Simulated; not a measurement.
# F6CaTl, HSE06: a self-consistent calculation at fixed positions

Program: an electronic-structure code (development build), plane waves with its own PAW datasets. The cell is a known structure type with other elements put in, then strained and with its atoms displaced. It was generated, and needn't be a real material.

## Input

Lengths are in Å, energies in eV and positions fractional. Keys for the starting density, mixing and convergence are left out.

```yaml
crystal:
  lattice:
    - [0.074378, 4.098779, 4.213703]
    - [4.204186, 0.067525, 4.220556]
    - [4.237506, 4.138952, 0.034205]
  atoms:
    - { symbol: F, position: [0.750241, 0.237193, 0.248855] }
    - { symbol: F, position: [0.25863, 0.750959, 0.256213] }
    - { symbol: F, position: [0.256733, 0.750352, 0.757065] }
    - { symbol: F, position: [0.759711, 0.228812, 0.749273] }
    - { symbol: F, position: [0.251065, 0.256498, 0.750187] }
    - { symbol: F, position: [0.75177, 0.757543, 0.256394] }
    - { symbol: Ca, position: [0.493869, 0.513131, 0.509104] }
    - { symbol: Tl, position: [0.008826, 0.988582, 0.001432] }
kpoints:
  mp_grid: { grid: [2, 2, 2], shift: [0, 0, 0] }
magnetization:
  spin_polarized: false
scf:
  occupations: { method: fermi_dirac, width: 0.1009 }
hamiltonian:
  pseudopotentials: { kind: paw }
  xc: hse06
basis:
  ecutwfc: 420
```

## Result

The hybrid ran on the mesh above. Its free energy and density were then corrected to a 4×4×4 mesh, by adding the change that a PBE run showed between the two meshes.

- Free energy: -18113.7036 eV per cell, -2264.2129 eV per atom (its zero depends on the PAW datasets)
- Valence electrons: 65
- k-points at the start of the run: 8
- Spin: not polarised

Electrons near each atom are the smooth valence density's integral over a sphere (radii in Å: F 0.96, Ca 1.40, Tl 1.40). The spheres may overlap, only waves up to 11 Å⁻¹ are summed, and the values aren't ionic charges.

| Atom | Electrons |
|---|---|
| F 1 | 6.68 |
| F 2 | 6.75 |
| F 3 | 6.76 |
| F 4 | 6.73 |
| F 5 | 6.70 |
| F 6 | 6.74 |
| Ca 7 | 9.07 |
| Tl 8 | 11.51 |

Long-wave Fourier components of the smooth valence density, as its integral over the cell times exp(-iG·r), in electrons:

| h k l | d, Å | Re | Im |
|---|---|---|---|
| 1 1 1 | 4.866 | 2.38 | 0.80 |
| 0 0 1 | 4.814 | 1.81 | 0.35 |
| 0 1 0 | 4.760 | 3.48 | 1.35 |
| 1 0 0 | 4.751 | 1.78 | -0.80 |
| 1 1 0 | 4.200 | 28.2 | 0.79 |
| 0 1 1 | 4.182 | 28.1 | -0.92 |
| 1 0 1 | 4.084 | 28.0 | -0.62 |
| 1 2 1 | 2.978 | 1.30 | 0.94 |
| 1 1 2 | 2.961 | 1.37 | -1.40 |
| 1 0 -1 | 2.949 | 1.30 | -0.31 |
| 2 1 1 | 2.937 | 1.29 | 0.72 |
| 0 1 -1 | 2.919 | 1.26 | 0.40 |
| 1 -1 0 | 2.885 | 1.28 | 2.18 |
| 1 2 2 | 2.544 | -1.88 | 1.40 |

This state isn't known to be the ground state.
